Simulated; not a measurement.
# Eu2Ge2Cs2Se8, r2SCAN: a self-consistent calculation at fixed positions

Program: an electronic-structure code (development build), plane waves with its own PAW datasets. The cell is a known structure type with other elements put in, then strained and with its atoms displaced. It was generated, and needn't be a real material.

## Input

Lengths are in Å, energies in eV and positions fractional. Keys for the starting density, mixing and convergence are left out.

```yaml
crystal:
  lattice:
    - [6.809189, -0.043365, 0.005548]
    - [-0.044291, 7.026419, 0.010279]
    - [-2.743786, 0.030182, 8.490023]
  atoms:
    - { symbol: Eu, position: [0.20912, 0.950147, 0.937953] }
    - { symbol: Eu, position: [0.740997, 0.47081, 0.054207] }
    - { symbol: Ge, position: [0.691666, 0.007499, 0.820725] }
    - { symbol: Ge, position: [0.294208, 0.508707, 0.201045] }
    - { symbol: Cs, position: [0.24509, 0.979362, 0.43099] }
    - { symbol: Cs, position: [0.759738, 0.459328, 0.564104] }
    - { symbol: Se, position: [0.434607, 0.238227, 0.759176] }
    - { symbol: Se, position: [0.489172, 0.71656, 0.22212] }
    - { symbol: Se, position: [0.514565, 0.234312, 0.225967] }
    - { symbol: Se, position: [0.515539, 0.714937, 0.796174] }
    - { symbol: Se, position: [0.93094, 0.018591, 0.653907] }
    - { symbol: Se, position: [0.100139, 0.501939, 0.327751] }
    - { symbol: Se, position: [0.076576, 0.539793, 0.931066] }
    - { symbol: Se, position: [0.938196, 0.057051, 0.077501] }
kpoints:
  mp_grid: { grid: [3, 3, 2], shift: [0.0, 0.5, 0.0] }
magnetization:
  spin_polarized: false
scf:
  occupations: { method: fermi_dirac, width: 0.0134 }
  lower_state_search: standard
hamiltonian:
  pseudopotentials: { kind: paw }
  xc: r2scan
basis:
  ecutwfc: 500
```

## Result

- Free energy: -81362.4498 eV per cell, -5811.6036 eV per atom (its zero depends on the PAW datasets)
- Energy extrapolated to zero smearing: -81362.4498 eV per cell
- Valence electrons: 208
- k-points at the start of the run: 10
- Spin: not polarised

Electrons near each atom are the smooth valence density's integral over a sphere (radii in Å: Eu 1.40, Ge 1.40, Cs 1.40, Se 1.40). The spheres may overlap, only waves up to 11 Å⁻¹ are summed, and the values aren't ionic charges.

| Atom | Electrons |
|---|---|
| Eu 1 | 14.70 |
| Eu 2 | 14.61 |
| Ge 3 | 13.08 |
| Ge 4 | 14.29 |
| Cs 5 | 6.72 |
| Cs 6 | 6.71 |
| Se 7 | 15.05 |
| Se 8 | 15.63 |
| Se 9 | 15.09 |
| Se 10 | 15.10 |
| Se 11 | 15.10 |
| Se 12 | 15.52 |
| Se 13 | 15.15 |
| Se 14 | 15.15 |

Long-wave Fourier components of the smooth valence density, as its integral over the cell times exp(-iG·r), in electrons:

| h k l | d, Å | Re | Im |
|---|---|---|---|
| 0 0 1 | 8.492 | 46.1 | -2.07 |
| 0 1 0 | 7.026 | -4.66 | -2.58 |
| 1 0 0 | 6.481 | -9.96 | -7.68 |
| 1 0 -1 | 6.139 | 19.8 | -0.76 |
| 0 1 1 | 5.421 | -4.51 | 43.9 |
| 0 1 -1 | 5.405 | -0.28 | -33.3 |
| 1 -1 0 | 4.790 | -1.46 | 12.9 |
| 1 1 0 | 4.737 | 16.6 | 8.69 |
| 1 -1 -1 | 4.652 | -10.6 | -11.0 |
| 1 1 -1 | 4.594 | 6.42 | -0.95 |
| 1 0 1 | 4.526 | -17.8 | 3.03 |
| 0 0 2 | 4.246 | -36.2 | 1.41 |
| 1 0 -2 | 4.189 | 29.4 | 10.9 |
| 1 -1 1 | 3.816 | 1.43 | 10.5 |

This state isn't known to be the ground state.
